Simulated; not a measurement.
# PS, PBE: a self-consistent calculation at fixed positions

Program: an electronic-structure code (development build), plane waves with its own PAW datasets. The system is an isolated atom, molecule or cluster in a periodic box.

## Input

Lengths are in Å, energies in eV and positions fractional. Keys for the starting density, mixing and convergence are left out.

```yaml
crystal:
  lattice:
    - [9.312398, 0.0, 0.0]
    - [0.0, 7.553165, 0.0]
    - [0.0, 0.0, 8.084492]
  atoms:
    - { symbol: P, position: [0.383114947, 0.523776731, 0.522997623], spin: 2.0 }
    - { symbol: S, position: [0.616885053, 0.476223269, 0.477002377] }
kpoints:
  mp_grid: { grid: [1, 1, 1], shift: [0.0, 0.0, 0.0] }
magnetization:
  spin_polarized: true
scf:
  occupations: { method: fermi_dirac, width: 0.0137 }
hamiltonian:
  pseudopotentials: { kind: paw }
  xc: pbe
basis:
  ecutwfc: 420
total_charge: 1
```

## Result

- Free energy: -1649.3998 eV per cell, -824.6999 eV per atom (its zero depends on the PAW datasets)
- Energy extrapolated to zero smearing: -1649.3998 eV per cell
- Valence electrons: 10
- k-points at the start of the run: 1
- Spin: collinear
- Total spin moment of the cell: about 0.0 μB

Electrons near each atom are the smooth valence density's integral over a sphere (radii in Å: P 1.39, S 1.32). The spheres may overlap, only waves up to 11 Å⁻¹ are summed, and the values aren't ionic charges. The spin moments are the program's own, from other spheres that don't overlap.

| Atom | Electrons | Spin moment, μB |
|---|---|---|
| P 1 | 3.68 | 0.16 |
| S 2 | 4.79 | -0.21 |

Long-wave Fourier components of the smooth valence density, as its integral over the cell times exp(-iG·r), in electrons:

| h k l | d, Å | Re | Im |
|---|---|---|---|
| 1 0 0 | 9.312 | -6.90 | 0.88 |
| 0 0 1 | 8.085 | -8.75 | -0.18 |
| 0 1 0 | 7.553 | -8.59 | -0.18 |
| 1 0 1 | 6.105 | 6.77 | -0.67 |
| 1 0 -1 | 6.105 | 5.31 | -0.95 |
| 1 1 0 | 5.866 | 6.67 | -0.66 |
| 1 -1 0 | 5.866 | 5.18 | -0.94 |
| 0 1 1 | 5.519 | 7.37 | 0.33 |
| 0 1 -1 | 5.519 | 7.68 | 0.01 |
| 1 1 1 | 4.748 | -6.37 | 0.47 |
| 1 1 -1 | 4.748 | -5.31 | 0.74 |
| 1 -1 1 | 4.748 | -5.27 | 0.75 |
| 1 -1 -1 | 4.748 | -3.80 | 0.99 |
| 2 0 0 | 4.656 | 1.07 | -1.21 |

This state isn't known to be the ground state.
